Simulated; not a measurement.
# Ca2Bi4, HSE06: a self-consistent calculation at fixed positions

Program: an electronic-structure code (development build), plane waves with its own PAW datasets. The cell matches entry 7226121 of the Crystallography Open Database, at 1.025 times its volume per atom.

## Input

Lengths are in Å, energies in eV and positions fractional. Keys for the starting density, mixing and convergence are left out.

```yaml
crystal:
  lattice:
    - [4.735469, 0.0, 0.0]
    - [2.367734, -8.604398, 0.0]
    - [0.0, 0.0, -4.650478]
  atoms:
    - { symbol: Ca, position: [0.0974, 0.8052, 0.75] }
    - { symbol: Ca, position: [0.9026, 0.1948, 0.25] }
    - { symbol: Bi, position: [0.4342, 0.1316, 0.75] }
    - { symbol: Bi, position: [0.5658, 0.8684, 0.25] }
    - { symbol: Bi, position: [0.7449, 0.5102, 0.75] }
    - { symbol: Bi, position: [0.2551, 0.4898, 0.25] }
kpoints:
  mp_grid: { grid: [3, 1, 3], shift: [0, 0, 0] }
magnetization:
  spin_polarized: false
scf:
  occupations: { method: fermi_dirac }
hamiltonian:
  pseudopotentials: { kind: paw }
  xc: hse06
basis:
  ecutwfc: 420
```

## Result

The hybrid ran on the mesh above. Its free energy and density were then corrected to a 4×2×4 mesh, by adding the change that a PBE run showed between the two meshes.

- Free energy: -53239.9595 eV per cell, -8873.3266 eV per atom (its zero depends on the PAW datasets)
- Valence electrons: 80
- k-points at the start of the run: 4
- Spin: not polarised

Electrons near each atom are the smooth valence density's integral over a sphere (radii in Å: Ca 1.40, Bi 1.40). The spheres may overlap, only waves up to 11 Å⁻¹ are summed, and the values aren't ionic charges.

| Atom | Electrons |
|---|---|
| Ca 1 | 8.35 |
| Ca 2 | 8.35 |
| Bi 3 | 12.85 |
| Bi 4 | 12.85 |
| Bi 5 | 12.80 |
| Bi 6 | 12.80 |

Long-wave Fourier components of the smooth valence density, as the integral over the cell of the density times exp(-iG·r), in electrons:

| h k l | d, Å | Re | Im |
|---|---|---|---|
| 0 1 0 | 8.604 | -2.66 | 0.00 |
| 1 0 0 | 4.566 | -9.01 | 0.00 |
| 1 1 0 | 4.566 | -9.01 | 0.00 |
| 0 2 0 | 4.302 | 8.42 | 0.00 |
| 0 1 1 | 4.091 | 1.01 | 0.00 |
| 0 1 -1 | 4.091 | -1.01 | 0.00 |
| 1 2 0 | 3.652 | -7.71 | 0.00 |
| 1 -1 0 | 3.652 | -7.71 | 0.00 |
| 1 0 1 | 3.258 | -3.55 | 0.00 |
| 1 0 -1 | 3.258 | 3.55 | 0.00 |
| 1 1 1 | 3.258 | 3.55 | 0.00 |
| 1 1 -1 | 3.258 | -3.55 | 0.00 |
| 0 2 1 | 3.158 | 11.5 | 0.00 |
| 0 2 -1 | 3.158 | -11.5 | 0.00 |

This state isn't known to be the ground state.
